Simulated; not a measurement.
# Te4Au2Br2, a composed functional: a self-consistent calculation at fixed positions

Program: an electronic-structure code (development build), plane waves with its own PAW datasets. The cell is a known structure type with other elements put in, at an estimated volume. It was generated, and needn't be a real material.

## Input

Lengths are in Å, energies in eV and positions fractional. Keys for the starting density, mixing and convergence are left out.

```yaml
crystal:
  lattice:
    - [4.04059, 0.0, 0.0]
    - [2.020295, -5.963891, 0.0]
    - [0.0, 0.0, -8.817934]
  atoms:
    - { symbol: Te, position: [0.61077, 0.77846, 0.94839] }
    - { symbol: Te, position: [0.38923, 0.22154, 0.44839] }
    - { symbol: Te, position: [0.38923, 0.22154, 0.05161] }
    - { symbol: Te, position: [0.61077, 0.77846, 0.55161] }
    - { symbol: Au, position: [0.08659, 0.82682, 0.75] }
    - { symbol: Au, position: [0.91341, 0.17318, 0.25] }
    - { symbol: Br, position: [0.8391, 0.3218, 0.75] }
    - { symbol: Br, position: [0.1609, 0.6782, 0.25] }
kpoints:
  mp_grid: { grid: [3, 2, 1], shift: [0, 0, 0] }
magnetization:
  spin_polarized: false
scf:
  occupations: { method: fermi_dirac }
hamiltonian:
  pseudopotentials: { kind: paw }
  xc:
    exchange: pbe
    correlation: pbe
    exx: { coeff: 0.372, omega: 0.201 }
basis:
  ecutwfc: 420
```

## Result

The hybrid ran on the mesh above. Its free energy and density were then corrected to a 5×3×2 mesh, by adding the change that a PBE run showed between the two meshes.

- Free energy: -59826.6555 eV per cell, -7478.3319 eV per atom (its zero depends on the PAW datasets)
- Valence electrons: 116
- k-points at the start of the run: 4
- Spin: not polarised

Electrons near each atom are the smooth valence density's integral over a sphere (radii in Å: Te 1.40, Au 1.40, Br 1.40). The spheres may overlap, only waves up to 11 Å⁻¹ are summed, and the values aren't ionic charges.

| Atom | Electrons |
|---|---|
| Te 1 | 14.02 |
| Te 2 | 14.02 |
| Te 3 | 14.02 |
| Te 4 | 14.02 |
| Au 5 | 17.95 |
| Au 6 | 17.95 |
| Br 7 | 6.08 |
| Br 8 | 6.08 |

Long-wave Fourier components of the smooth valence density, as the integral over the cell of the density times exp(-iG·r), in electrons:

| h k l | d, Å | Re | Im |
|---|---|---|---|
| 0 1 0 | 5.964 | 20.1 | 0.00 |
| 0 1 1 | 4.940 | -34.4 | 0.00 |
| 0 1 -1 | 4.940 | 34.4 | 0.00 |
| 0 0 2 | 4.409 | -1.04 | 0.00 |
| 1 0 0 | 3.827 | -5.98 | 0.00 |
| 1 1 0 | 3.827 | -5.98 | 0.00 |
| 0 1 2 | 3.545 | -3.06 | 0.00 |
| 0 1 -2 | 3.545 | -3.06 | 0.00 |
| 1 0 1 | 3.511 | -1.06 | 0.00 |
| 1 0 -1 | 3.511 | 1.06 | 0.00 |
| 1 1 1 | 3.511 | 1.06 | 0.00 |
| 1 1 -1 | 3.511 | -1.06 | 0.00 |
| 0 2 0 | 2.982 | -51.6 | 0.00 |
| 1 0 2 | 2.890 | -44.2 | 0.00 |

This state isn't known to be the ground state.
